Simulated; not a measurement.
# Mo2, BLYP: a self-consistent calculation at fixed positions

Program: an electronic-structure code (development build), plane waves with its own PAW datasets. The cell is strained, with displaced atoms. It was generated, and needn't be a real material.

## Input

Lengths are in Å, energies in eV and positions fractional. Keys for the starting density, mixing and convergence are left out.

```yaml
crystal:
  lattice:
    - [-2.122493, 4.226707, 2.060228]
    - [2.122937, -0.022448, 2.105567]
    - [2.102952, 2.104814, -0.002462]
  atoms:
    - { symbol: Mo, position: [0.941854, 0.891744, 0.999345] }
    - { symbol: Mo, position: [0.442292, 0.493763, 0.058031] }
kpoints:
  mp_grid: { grid: [4, 7, 7], shift: [0.5, 0.0, 0.5] }
magnetization:
  spin_polarized: false
scf:
  occupations: { method: fermi_dirac }
  lower_state_search: "off"
hamiltonian:
  pseudopotentials: { kind: paw }
  xc: blyp
basis:
  ecutwfc: 420
```

## Result

- Free energy: -9937.1881 eV per cell, -4968.5940 eV per atom (its zero depends on the PAW datasets)
- Energy extrapolated to zero smearing: -9937.1401 eV per cell
- Valence electrons: 28
- k-points at the start of the run: 98
- Spin: not polarised

Electrons near each atom are the smooth valence density's integral over a sphere (radii in Å: Mo 1.40). The spheres may overlap, only waves up to 11 Å⁻¹ are summed, and the values aren't ionic charges.

| Atom | Electrons |
|---|---|
| Mo 1 | 12.52 |
| Mo 2 | 12.52 |

Long-wave Fourier components of the smooth valence density, as its integral over the cell times exp(-iG·r), in electrons:

| h k l | d, Å | Re | Im |
|---|---|---|---|
| 1 0 0 | 4.847 | -0.01 | 0.03 |
| 0 1 0 | 2.548 | -1.41 | 3.76 |
| 1 0 1 | 2.547 | -0.43 | 2.32 |
| 0 1 1 | 2.544 | -1.10 | 6.06 |
| 1 -1 0 | 2.459 | 11.5 | 0.05 |
| 0 0 1 | 2.428 | 11.5 | -2.09 |
| 1 1 1 | 2.424 | 8.84 | 5.34 |
| 2 0 0 | 2.424 | 8.81 | 7.85 |
| 2 0 1 | 2.115 | 7.96 | 4.86 |
| 1 -1 -1 | 2.113 | 8.20 | 1.53 |
| 1 1 0 | 2.095 | 6.65 | 5.87 |
| 2 -1 0 | 1.954 | 0.92 | -2.37 |
| 1 0 -1 | 1.923 | 0.74 | -1.22 |
| 2 1 1 | 1.921 | -3.00 | 2.35 |

This state isn't known to be the ground state.
